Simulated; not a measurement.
# B4Pd4Ir4, r2SCAN: a self-consistent calculation at fixed positions

Program: an electronic-structure code (development build), plane waves with its own PAW datasets. The cell is strained, with displaced atoms. It was generated, and needn't be a real material.

## Input

Lengths are in Å, energies in eV and positions fractional. Keys for the starting density, mixing and convergence are left out.

```yaml
crystal:
  lattice:
    - [0.039129, 4.426533, 3.337174]
    - [-0.001474, -4.45784, 3.378648]
    - [5.141941, 0.039103, -3.329103]
  atoms:
    - { symbol: B, position: [0.653281, 0.335106, 0.962848] }
    - { symbol: B, position: [0.299573, 0.676248, 0.006301] }
    - { symbol: B, position: [0.469066, 0.568567, 0.537912] }
    - { symbol: B, position: [0.118411, 0.957633, 0.47167] }
    - { symbol: Pd, position: [0.845406, 0.532295, 0.710463] }
    - { symbol: Pd, position: [0.847797, 0.102164, 0.273311] }
    - { symbol: Pd, position: [0.840929, 0.006574, 0.730146] }
    - { symbol: Pd, position: [0.256314, 0.100729, 0.22944] }
    - { symbol: Ir, position: [0.637654, 0.635554, 0.250712] }
    - { symbol: Ir, position: [0.309141, 0.394526, 0.709559] }
    - { symbol: Ir, position: [0.122635, 0.601745, 0.223648] }
    - { symbol: Ir, position: [0.349023, 0.874184, 0.785651] }
kpoints:
  mp_grid: { grid: [4, 4, 4], shift: [0.0, 0.0, 0.5] }
magnetization:
  spin_polarized: false
scf:
  occupations: { method: fermi_dirac }
  lower_state_search: "off"
hamiltonian:
  pseudopotentials: { kind: paw }
  xc: r2scan
basis:
  ecutwfc: 500
```

## Result

- Free energy: -76364.3338 eV per cell, -6363.6945 eV per atom (its zero depends on the PAW datasets)
- Energy extrapolated to zero smearing: -76364.2431 eV per cell
- Valence electrons: 152
- k-points at the start of the run: 32
- Spin: not polarised

Electrons near each atom are the smooth valence density's integral over a sphere (radii in Å: B 1.15, Pd 1.40, Ir 1.40). The spheres may overlap, only waves up to 11 Å⁻¹ are summed, and the values aren't ionic charges.

| Atom | Electrons |
|---|---|
| B 1 | 2.92 |
| B 2 | 3.66 |
| B 3 | 3.32 |
| B 4 | 3.27 |
| Pd 5 | 17.48 |
| Pd 6 | 17.61 |
| Pd 7 | 17.37 |
| Pd 8 | 17.59 |
| Ir 9 | 16.35 |
| Ir 10 | 16.72 |
| Ir 11 | 16.34 |
| Ir 12 | 16.31 |

Long-wave Fourier components of the smooth valence density, as its integral over the cell times exp(-iG·r), in electrons:

| h k l | d, Å | Re | Im |
|---|---|---|---|
| 0 0 1 | 5.160 | -4.07 | -0.33 |
| 0 1 0 | 4.779 | 1.48 | 5.80 |
| 1 0 0 | 4.766 | 10.2 | -2.70 |
| 0 1 -1 | 4.765 | 5.12 | 9.41 |
| 1 0 -1 | 4.710 | -0.71 | -1.66 |
| 1 -1 0 | 4.442 | 8.38 | 6.84 |
| 1 -1 1 | 3.382 | -9.13 | -9.83 |
| 1 1 -1 | 3.358 | 7.31 | 0.46 |
| 1 -1 -1 | 3.351 | -9.02 | 3.58 |
| 1 0 1 | 2.910 | -7.39 | -9.90 |
| 0 1 1 | 2.903 | -0.98 | -2.10 |
| 0 1 -2 | 2.894 | -3.54 | -14.0 |
| 1 0 -2 | 2.872 | -8.50 | 2.04 |
| 1 1 0 | 2.829 | 2.87 | -4.65 |

This state isn't known to be the ground state.
